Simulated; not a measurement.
# Bi2Ag2Cl4, RPBE with spin-orbit coupling: a self-consistent calculation at fixed positions

Program: an electronic-structure code (development build), plane waves with its own PAW datasets. The cell is a known structure type with other elements put in, at an estimated volume. It was generated, and needn't be a real material.

## Input

Lengths are in Å, energies in eV and positions fractional. Keys for the starting density, mixing and convergence are left out.

```yaml
crystal:
  lattice:
    - [4.905575, 3.892871, 0.0]
    - [4.905575, -3.892871, 0.0]
    - [0.0, 0.0, -5.881116]
  atoms:
    - { symbol: Bi, position: [0.2302, 0.7698, 0.75] }
    - { symbol: Bi, position: [0.7698, 0.2302, 0.25] }
    - { symbol: Ag, position: [0.496, 0.496, 0.0] }
    - { symbol: Ag, position: [0.504, 0.504, 0.5] }
    - { symbol: Cl, position: [0.678, 0.976, 0.737] }
    - { symbol: Cl, position: [0.322, 0.024, 0.237] }
    - { symbol: Cl, position: [0.976, 0.678, 0.263] }
    - { symbol: Cl, position: [0.024, 0.322, 0.763] }
kpoints:
  mp_grid: { grid: [3, 3, 3], shift: [0.0, 0.0, 0.0] }
magnetization:
  noncollinear: true
  spin_orbit: true
scf:
  occupations: { method: fermi_dirac, width: 0.0754 }
hamiltonian:
  pseudopotentials: { kind: paw_fr }
  xc: rpbe
basis:
  ecutwfc: 420
```

## Result

- Free energy: -44443.0081 eV per cell, -5555.3760 eV per atom (its zero depends on the PAW datasets)
- Energy extrapolated to zero smearing: -44443.0035 eV per cell
- Valence electrons: 96
- k-points at the start of the run: 8
- Spin: spinor wavefunctions, with every site's spin moment under 0.01 μB

Electrons near each atom are the smooth valence density's integral over a sphere (radii in Å: Bi 1.40, Ag 1.40, Cl 1.28). The spheres may overlap, only waves up to 11 Å⁻¹ are summed, and the values aren't ionic charges.

| Atom | Electrons |
|---|---|
| Bi 1 | 12.72 |
| Bi 2 | 12.72 |
| Ag 3 | 18.09 |
| Ag 4 | 18.09 |
| Cl 5 | 6.10 |
| Cl 6 | 6.10 |
| Cl 7 | 6.10 |
| Cl 8 | 6.10 |

Long-wave Fourier components of the smooth valence density, as its integral over the cell times exp(-iG·r), in electrons:

| h k l | d, Å | Re | Im |
|---|---|---|---|
| 0 1 0 | 6.099 | -24.2 | 0.00 |
| 1 0 0 | 6.099 | -24.2 | 0.00 |
| 1 1 0 | 4.906 | 42.0 | 0.00 |
| 0 1 1 | 4.233 | -13.1 | -1.62 |
| 0 1 -1 | 4.233 | 13.1 | -1.62 |
| 1 0 1 | 4.233 | 13.1 | -1.62 |
| 1 0 -1 | 4.233 | -13.1 | -1.62 |
| 1 -1 0 | 3.893 | 4.86 | 0.00 |
| 1 1 1 | 3.767 | 0.00 | 0.21 |
| 1 1 -1 | 3.767 | 0.00 | 0.21 |
| 1 -1 1 | 3.246 | -10.7 | 0.00 |
| 1 -1 -1 | 3.246 | 10.7 | 0.00 |
| 0 2 0 | 3.049 | 12.5 | 0.00 |
| 2 0 0 | 3.049 | 12.5 | 0.00 |

This state isn't known to be the ground state.
